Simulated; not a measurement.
# Zn2CaSb2Sn3Te3, a composed functional: a self-consistent calculation at fixed positions

Program: an electronic-structure code (development build), plane waves with its own PAW datasets. The cell is a stack of two films. It was generated, and needn't be a real material.

## Input

Lengths are in Å, energies in eV and positions fractional. Keys for the starting density, mixing and convergence are left out.

```yaml
crystal:
  lattice:
    - [4.48463, 0.02298, -0.013429]
    - [-2.222414, 3.807659, -0.018198]
    - [-0.057295, -0.122737, 19.017554]
  atoms:
    - { symbol: Zn, position: [0.837998, 0.38616, 0.213094] }
    - { symbol: Zn, position: [0.091768, 0.979637, 0.097422] }
    - { symbol: Ca, position: [0.424553, 0.639878, 0.345453] }
    - { symbol: Sb, position: [0.84014, 0.388434, 0.038601] }
    - { symbol: Sb, position: [0.230891, 0.035358, 0.233616] }
    - { symbol: Sn, position: [0.952541, 0.602642, 0.538242] }
    - { symbol: Sn, position: [0.728056, 0.085552, 0.763338] }
    - { symbol: Sn, position: [0.274332, 0.376497, 0.953681] }
    - { symbol: Te, position: [0.692182, 0.024653, 0.471202] }
    - { symbol: Te, position: [0.362029, 0.352913, 0.659173] }
    - { symbol: Te, position: [0.036936, 0.728901, 0.85681] }
kpoints:
  mp_grid: { grid: [5, 5, 1], shift: [0.0, 0.0, 0.0] }
magnetization:
  spin_polarized: false
scf:
  occupations: { method: methfessel_paxton, width: 0.1538 }
  lower_state_search: "off"
hamiltonian:
  pseudopotentials: { kind: paw }
  xc: { exchange: { slater: 0.89, pbe: 0.11 }, correlation: pbe }
basis:
  ecutwfc: 420
```

## Result

- Free energy: -58717.2904 eV per cell, -5337.9355 eV per atom (its zero depends on the PAW datasets)
- Energy extrapolated to zero smearing: -58717.2889 eV per cell
- Valence electrons: 154
- k-points at the start of the run: 13
- Spin: not polarised

Electrons near each atom are the smooth valence density's integral over a sphere (radii in Å: Zn 1.40, Ca 1.40, Sb 1.40, Sn 1.40, Te 1.40). The spheres may overlap, only waves up to 11 Å⁻¹ are summed, and the values aren't ionic charges.

| Atom | Electrons |
|---|---|
| Zn 1 | 11.31 |
| Zn 2 | 11.23 |
| Ca 3 | 8.42 |
| Sb 4 | 13.25 |
| Sb 5 | 13.33 |
| Sn 6 | 12.21 |
| Sn 7 | 12.02 |
| Sn 8 | 12.27 |
| Te 9 | 14.24 |
| Te 10 | 13.96 |
| Te 11 | 14.05 |

Long-wave Fourier components of the smooth valence density, as its integral over the cell times exp(-iG·r), in electrons:

| h k l | d, Å | Re | Im |
|---|---|---|---|
| 0 0 1 | 19.016 | 9.53 | -0.95 |
| 0 0 2 | 9.508 | 2.98 | -7.28 |
| 0 0 3 | 6.339 | -10.9 | 5.99 |
| 0 0 4 | 4.754 | 20.9 | 1.47 |
| 1 0 0 | 3.885 | 20.1 | 0.38 |
| 1 -1 0 | 3.850 | -9.29 | -11.4 |
| 0 1 0 | 3.819 | -3.10 | -14.4 |
| 1 0 -1 | 3.815 | 23.0 | -7.98 |
| 0 0 5 | 3.803 | -3.80 | -20.3 |
| 1 0 1 | 3.797 | 18.3 | -14.9 |
| 1 -1 1 | 3.774 | -5.32 | -10.8 |
| 1 -1 -1 | 3.772 | 11.2 | -19.7 |
| 0 1 -1 | 3.753 | -3.89 | -1.54 |
| 0 1 1 | 3.735 | -6.12 | -16.7 |

This state isn't known to be the ground state.
